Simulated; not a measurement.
# O6TaTbY2, PBE +U: a self-consistent calculation at fixed positions

Program: an electronic-structure code (development build), plane waves with its own PAW datasets. The cell is a known structure type with other elements put in, at an estimated volume. It was generated, and needn't be a real material.

## Input

Lengths are in Å, energies in eV and positions fractional. Keys for the starting density, mixing and convergence are left out.

```yaml
crystal:
  lattice:
    - [0.0, 5.70858433, 0.0]
    - [5.70858433, 0.0, 0.0]
    - [2.85429166, 2.85429166, -4.04851502]
  atoms:
    - { symbol: O, position: [0.278, 0.242, 0.0], spin: 0.0 }
    - { symbol: O, position: [0.242, 0.722, 0.0], spin: 0.0 }
    - { symbol: O, position: [0.722, 0.758, 0.0], spin: 0.0 }
    - { symbol: O, position: [0.758, 0.278, 0.0], spin: 0.0 }
    - { symbol: Ta, position: [0.5, 0.5, 0.0], spin: 0.0 }
    - { symbol: O, position: [0.269, 0.269, 0.462], spin: 0.0 }
    - { symbol: O, position: [0.731, 0.731, 0.538], spin: 0.0 }
    - { symbol: Tb, position: [0.0, 0.0, 0.0], spin: 6.0 }
    - { symbol: "Y", position: [0.75, 0.25, 0.5], spin: 0.0 }
    - { symbol: "Y", position: [0.25, 0.75, 0.5], spin: 0.0 }
kpoints:
  mp_grid: { grid: [4, 4, 5], shift: [0.0, 0.0, 0.5] }
magnetization:
  spin_polarized: true
scf:
  occupations: { method: fermi_dirac }
hamiltonian:
  pseudopotentials: { kind: paw }
  xc: pbe
  hubbard:
    projectors: all-electron-ortho-atomic
    sites:
      - { species: Tb, l: f, u_eff: 5.82 }
      - { species: O, l: p, u_eff: 0.0 }
    v: [{ species: [Tb, O], l: [f, p], v: 1.51, r_cut: 2.525 }]
basis:
  ecutwfc: 420
```

## Result

- Free energy: -30988.0365 eV per cell, -3098.8036 eV per atom (its zero depends on the PAW datasets)
- Energy extrapolated to zero smearing: -30987.9589 eV per cell
- Valence electrons: 90
- k-points at the start of the run: 42
- Spin: collinear
- Total spin moment of the cell: about 5.9 μB

Electrons near each atom are the smooth valence density's integral over a sphere (radii in Å: O 0.95, Ta 1.40, Tb 1.40, Y 1.40). The spheres may overlap, only waves up to 11 Å⁻¹ are summed, and the values aren't ionic charges. The spin moments are the program's own, from other spheres that don't overlap.

| Atom | Electrons | Spin moment, μB |
|---|---|---|
| O 1 | 5.79 | 0.00 |
| O 2 | 5.79 | 0.00 |
| O 3 | 5.79 | 0.00 |
| O 4 | 5.79 | 0.00 |
| Ta 5 | 12.74 | 0.00 |
| O 6 | 5.81 | 0.00 |
| O 7 | 5.81 | 0.00 |
| Tb 8 | 17.51 | 5.79 |
| Y 9 | 8.71 | -0.03 |
| Y 10 | 8.71 | -0.03 |

Long-wave Fourier components of the smooth valence density, as its integral over the cell times exp(-iG·r), in electrons:

| h k l | d, Å | Re | Im |
|---|---|---|---|
| 0 1 1 | 4.666 | 3.00 | 0.00 |
| 1 0 1 | 4.666 | 2.99 | 0.00 |
| 0 1 0 | 4.666 | 3.00 | 0.00 |
| 1 0 0 | 4.666 | 3.00 | 0.00 |
| 0 0 1 | 4.048 | 19.5 | 0.00 |
| 1 1 1 | 4.037 | 19.0 | 0.00 |
| 1 -1 0 | 4.037 | 19.0 | 0.00 |
| 1 1 2 | 2.858 | 18.5 | 0.00 |
| 1 -1 1 | 2.858 | 18.5 | 0.00 |
| 1 -1 -1 | 2.858 | 18.5 | 0.00 |
| 1 1 0 | 2.858 | 18.5 | 0.00 |
| 0 2 1 | 2.854 | 19.0 | 0.00 |
| 2 0 1 | 2.854 | 19.0 | 0.00 |
| 0 1 2 | 2.440 | 6.43 | 0.00 |

This state isn't known to be the ground state. An open f shell has many self-consistent states, and a run often ends in a higher one.
